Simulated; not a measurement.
# Ge6ZrCo6, PBE: a self-consistent calculation at fixed positions

Program: an electronic-structure code (development build), plane waves with its own PAW datasets. The cell is a slab in vacuum. It was generated, and needn't be a real material.

## Input

Lengths are in Å, energies in eV and positions fractional. Keys for the starting density, mixing and convergence are left out.

```yaml
crystal:
  lattice:
    - [5.169642, 0.0, 0.0]
    - [2.554556, -4.462696, 0.0]
    - [0.0, 0.0, 17.800835]
  atoms:
    - { symbol: Ge, position: [0.363604, 0.344542, 0.403206] }
    - { symbol: Ge, position: [0.682681, 0.652783, 0.392282] }
    - { symbol: Ge, position: [0.006847, 0.001067, 0.094445] }
    - { symbol: Ge, position: [0.029318, 0.002367, 0.246946] }
    - { symbol: Zr, position: [0.004891, 0.03338, 0.396509] }
    - { symbol: Co, position: [0.47784, 0.486969, 0.04587], spin: 3.0 }
    - { symbol: Co, position: [0.012305, 0.499595, 0.064914], spin: 3.0 }
    - { symbol: Co, position: [0.498374, 0.992542, 0.05351], spin: 3.0 }
    - { symbol: Co, position: [0.498072, 0.017174, 0.287836], spin: 3.0 }
    - { symbol: Co, position: [0.015801, 0.495218, 0.283716], spin: 3.0 }
    - { symbol: Co, position: [0.504733, 0.491641, 0.288487], spin: 3.0 }
    - { symbol: Ge, position: [0.362032, 0.319895, 0.165275] }
    - { symbol: Ge, position: [0.687535, 0.667998, 0.171087] }
kpoints:
  mp_grid: { grid: [4, 4, 1], shift: [0.0, 0.0, 0.0] }
magnetization:
  spin_polarized: true
scf:
  occupations: { method: fermi_dirac }
hamiltonian:
  pseudopotentials: { kind: paw }
  xc: pbe
basis:
  ecutwfc: 420
```

## Result

- Free energy: -60708.1778 eV per cell, -4669.8598 eV per atom (its zero depends on the PAW datasets)
- Energy extrapolated to zero smearing: -60707.9451 eV per cell
- Valence electrons: 198
- k-points at the start of the run: 10
- Spin: collinear
- Total spin moment of the cell: about 3.1 μB

Electrons near each atom are the smooth valence density's integral over a sphere (radii in Å: Ge 1.40, Zr 1.40, Co 1.39). The spheres may overlap, only waves up to 11 Å⁻¹ are summed, and the values aren't ionic charges. The spin moments are the program's own, from other spheres that don't overlap.

| Atom | Electrons | Spin moment, μB |
|---|---|---|
| Ge 1 | 12.98 | 0.01 |
| Ge 2 | 13.06 | 0.01 |
| Ge 3 | 12.84 | -0.04 |
| Ge 4 | 12.97 | 0.00 |
| Zr 5 | 9.97 | -0.05 |
| Co 6 | 16.40 | 1.60 |
| Co 7 | 16.69 | 0.94 |
| Co 8 | 16.54 | 1.33 |
| Co 9 | 16.87 | -0.19 |
| Co 10 | 16.85 | -0.20 |
| Co 11 | 16.91 | -0.13 |
| Ge 12 | 13.05 | -0.02 |
| Ge 13 | 12.96 | -0.01 |

Long-wave Fourier components of the smooth valence density, as its integral over the cell times exp(-iG·r), in electrons:

| h k l | d, Å | Re | Im |
|---|---|---|---|
| 0 0 1 | 17.801 | 29.8 | -135 |
| 0 0 2 | 8.900 | -17.9 | -8.71 |
| 0 0 3 | 5.934 | 37.7 | -34.9 |
| 1 0 0 | 4.487 | -22.3 | -3.72 |
| 0 1 0 | 4.463 | -22.0 | -5.91 |
| 1 1 0 | 4.460 | -19.6 | 4.03 |
| 0 0 4 | 4.450 | 0.71 | -47.6 |
| 1 0 1 | 4.351 | -4.34 | 8.51 |
| 1 0 -1 | 4.351 | -1.56 | -15.7 |
| 0 1 1 | 4.329 | -5.46 | 15.0 |
| 0 1 -1 | 4.329 | 2.18 | -12.2 |
| 1 1 1 | 4.327 | -4.57 | 17.2 |
| 1 1 -1 | 4.327 | -6.87 | -10.6 |
| 1 0 2 | 4.006 | -6.03 | -7.69 |

This state isn't known to be the ground state.
